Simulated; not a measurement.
# Ge2Se2Zr2, r2SCAN: a self-consistent calculation at fixed positions

Program: an electronic-structure code (development build), plane waves with its own PAW datasets. The cell is a known structure type with other elements put in, at an estimated volume. It was generated, and needn't be a real material.

## Input

Lengths are in Å, energies in eV and positions fractional. Keys for the starting density, mixing and convergence are left out.

```yaml
crystal:
  lattice:
    - [3.702838, 0.0, 0.0]
    - [0.0, 3.702838, 0.0]
    - [0.0, 0.0, 8.236084]
  atoms:
    - { symbol: Ge, position: [0.0, 0.0, 0.0] }
    - { symbol: Ge, position: [0.5, 0.5, 0.0] }
    - { symbol: Se, position: [0.0, 0.5, 0.628] }
    - { symbol: Se, position: [0.5, 0.0, 0.372] }
    - { symbol: Zr, position: [0.0, 0.5, 0.249] }
    - { symbol: Zr, position: [0.5, 0.0, 0.751] }
kpoints:
  mp_grid: { grid: [5, 5, 3], shift: [0.5, 0.5, 0.5] }
magnetization:
  spin_polarized: false
scf:
  occupations: { method: fermi_dirac }
  lower_state_search: "off"
hamiltonian:
  pseudopotentials: { kind: paw }
  xc: r2scan
basis:
  ecutwfc: 500
```

## Result

- Free energy: -27958.9358 eV per cell, -4659.8226 eV per atom (its zero depends on the PAW datasets)
- Energy extrapolated to zero smearing: -27958.9085 eV per cell
- Valence electrons: 84
- k-points at the start of the run: 12
- Spin: not polarised

Electrons near each atom are the smooth valence density's integral over a sphere (radii in Å: Ge 1.40, Se 1.40, Zr 1.40). The spheres may overlap, only waves up to 11 Å⁻¹ are summed, and the values aren't ionic charges.

| Atom | Electrons |
|---|---|
| Ge 1 | 13.37 |
| Ge 2 | 13.37 |
| Se 3 | 15.19 |
| Se 4 | 15.19 |
| Zr 5 | 10.00 |
| Zr 6 | 10.00 |

Long-wave Fourier components of the smooth valence density, as its integral over the cell times exp(-iG·r), in electrons:

| h k l | d, Å | Re | Im |
|---|---|---|---|
| 0 0 1 | 8.236 | 5.61 | 0.00 |
| 0 0 2 | 4.118 | 5.74 | 0.00 |
| 0 1 1 | 3.377 | 0.00 | -3.54 |
| 0 1 -1 | 3.377 | 0.00 | 3.54 |
| 1 0 1 | 3.377 | 0.00 | 3.54 |
| 1 0 -1 | 3.377 | 0.00 | -3.54 |
| 0 1 2 | 2.753 | 0.00 | 20.9 |
| 0 1 -2 | 2.753 | 0.00 | -20.9 |
| 1 0 2 | 2.753 | 0.00 | -20.9 |
| 1 0 -2 | 2.753 | 0.00 | 20.9 |
| 0 0 3 | 2.745 | 33.2 | 0.00 |
| 1 1 0 | 2.618 | -11.8 | 0.00 |
| 1 -1 0 | 2.618 | -11.8 | 0.00 |
| 1 1 1 | 2.495 | 30.5 | 0.00 |

This state isn't known to be the ground state.
